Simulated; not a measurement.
# ZrAu, PBE: a self-consistent calculation at fixed positions

Program: an electronic-structure code (development build), plane waves with its own PAW datasets. The cell is a crystal's, with a point defect. It was generated, and needn't be a real material.

## Input

Lengths are in Å, energies in eV and positions fractional. Keys for the starting density, mixing and convergence are left out.

```yaml
crystal:
  lattice:
    - [-0.005477, 3.29145, 0.015957]
    - [3.282506, -0.005477, -0.00648]
    - [1.649902, 1.614945, -5.741917]
  atoms:
    - { symbol: Zr, position: [0.676708, 0.641033, 0.697944] }
    - { symbol: Au, position: [0.01931, 0.960765, 0.994492] }
kpoints:
  mp_grid: { grid: [6, 6, 3], shift: [0.5, 0.0, 0.5] }
magnetization:
  spin_polarized: false
scf:
  occupations: { method: fermi_dirac, width: 0.023 }
  lower_state_search: "off"
hamiltonian:
  pseudopotentials: { kind: paw }
  xc: pbe
basis:
  ecutwfc: 420
```

## Result

- Free energy: -17332.2438 eV per cell, -8666.1219 eV per atom (its zero depends on the PAW datasets)
- Energy extrapolated to zero smearing: -17332.2409 eV per cell
- Valence electrons: 31
- k-points at the start of the run: 54
- Spin: not polarised

Electrons near each atom are the smooth valence density's integral over a sphere (radii in Å: Zr 1.40, Au 1.40). The spheres may overlap, only waves up to 11 Å⁻¹ are summed, and the values aren't ionic charges.

| Atom | Electrons |
|---|---|
| Zr 1 | 9.89 |
| Au 2 | 17.79 |

Long-wave Fourier components of the smooth valence density, as its integral over the cell times exp(-iG·r), in electrons:

| h k l | d, Å | Re | Im |
|---|---|---|---|
| 0 0 1 | 5.746 | 13.5 | 9.62 |
| 1 0 0 | 3.172 | 9.36 | 3.96 |
| 0 1 1 | 3.159 | 8.41 | -1.70 |
| 1 0 1 | 3.156 | 7.80 | -5.29 |
| 0 1 0 | 3.153 | 7.91 | 7.62 |
| 0 0 2 | 2.873 | 6.50 | -2.50 |
| 1 0 -1 | 2.509 | 14.3 | -0.93 |
| 0 1 2 | 2.498 | 13.7 | 1.97 |
| 0 1 -1 | 2.488 | 13.8 | 3.61 |
| 1 0 2 | 2.485 | 13.8 | -2.49 |
| 1 -1 0 | 2.328 | 12.2 | -4.09 |
| 1 1 1 | 2.320 | 12.7 | 1.00 |
| 1 -1 -1 | 2.165 | 5.37 | -6.23 |
| 1 1 0 | 2.155 | 6.32 | -2.32 |

This state isn't known to be the ground state.
